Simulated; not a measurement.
# C4K2Cu2, PBE with spin-orbit coupling: a self-consistent calculation at fixed positions

Program: an electronic-structure code (development build), plane waves with its own PAW datasets. The cell is strained, with displaced atoms. It was generated, and needn't be a real material.

## Input

Lengths are in Å, energies in eV and positions fractional. Keys for the starting density, mixing and convergence are left out.

```yaml
crystal:
  lattice:
    - [4.879385, 0.048224, -0.023558]
    - [0.048224, 4.932454, 0.016909]
    - [-0.036503, 0.026201, 7.59503]
  atoms:
    - { symbol: C, position: [0.120382, 0.489539, 0.498338] }
    - { symbol: C, position: [0.493831, 0.124156, 0.998708] }
    - { symbol: C, position: [0.878276, 0.492486, 0.503281] }
    - { symbol: C, position: [0.490489, 0.875573, 0.997912] }
    - { symbol: K, position: [0.003371, 0.006764, 0.250781] }
    - { symbol: K, position: [0.003458, 0.008113, 0.747761] }
    - { symbol: Cu, position: [0.498673, 0.500166, 0.996843], spin: 1, spin_axis: [-0.00481, 0.00345, 0.99998] }
    - { symbol: Cu, position: [0.492061, 0.5017, 0.50676], spin: 1, spin_axis: [-0.00481, 0.00345, 0.99998] }
kpoints:
  mp_grid: { grid: [4, 4, 3], shift: [0.0, 0.5, 0.0] }
magnetization:
  noncollinear: true
  spin_orbit: true
scf:
  occupations: { method: fermi_dirac, width: 0.1248 }
hamiltonian:
  pseudopotentials: { kind: paw_fr }
  xc: pbe
basis:
  ecutwfc: 420
```

## Result

- Free energy: -17328.0129 eV per cell, -2166.0016 eV per atom (its zero depends on the PAW datasets)
- Energy extrapolated to zero smearing: -17328.0129 eV per cell
- Valence electrons: 72
- k-points at the start of the run: 48
- Spin: spinor wavefunctions, with every site's spin moment under 0.01 μB

Electrons near each atom are the smooth valence density's integral over a sphere (radii in Å: C 1.06, K 1.40, Cu 1.40). The spheres may overlap, only waves up to 11 Å⁻¹ are summed, and the values aren't ionic charges.

| Atom | Electrons |
|---|---|
| C 1 | 4.54 |
| C 2 | 4.38 |
| C 3 | 4.48 |
| C 4 | 4.38 |
| K 5 | 7.78 |
| K 6 | 7.79 |
| Cu 7 | 18.94 |
| Cu 8 | 18.96 |

Long-wave Fourier components of the smooth valence density, as its integral over the cell times exp(-iG·r), in electrons:

| h k l | d, Å | Re | Im |
|---|---|---|---|
| 0 0 1 | 7.595 | -0.14 | 1.24 |
| 0 1 0 | 4.932 | -22.2 | -0.83 |
| 1 0 0 | 4.878 | -22.1 | -1.60 |
| 0 1 1 | 4.149 | 10.6 | -0.79 |
| 0 1 -1 | 4.123 | 10.5 | 1.21 |
| 1 0 -1 | 4.123 | -10.8 | 1.40 |
| 1 0 1 | 4.087 | -10.8 | -0.69 |
| 0 0 2 | 3.797 | 31.3 | -0.76 |
| 1 1 0 | 3.503 | 34.5 | -0.48 |
| 1 -1 0 | 3.435 | 34.2 | 1.38 |
| 1 1 -1 | 3.183 | -0.01 | -1.30 |
| 1 1 1 | 3.179 | 0.17 | 0.44 |
| 1 -1 -1 | 3.143 | -0.01 | -1.98 |
| 1 -1 1 | 3.116 | -0.08 | -0.26 |

This state isn't known to be the ground state.
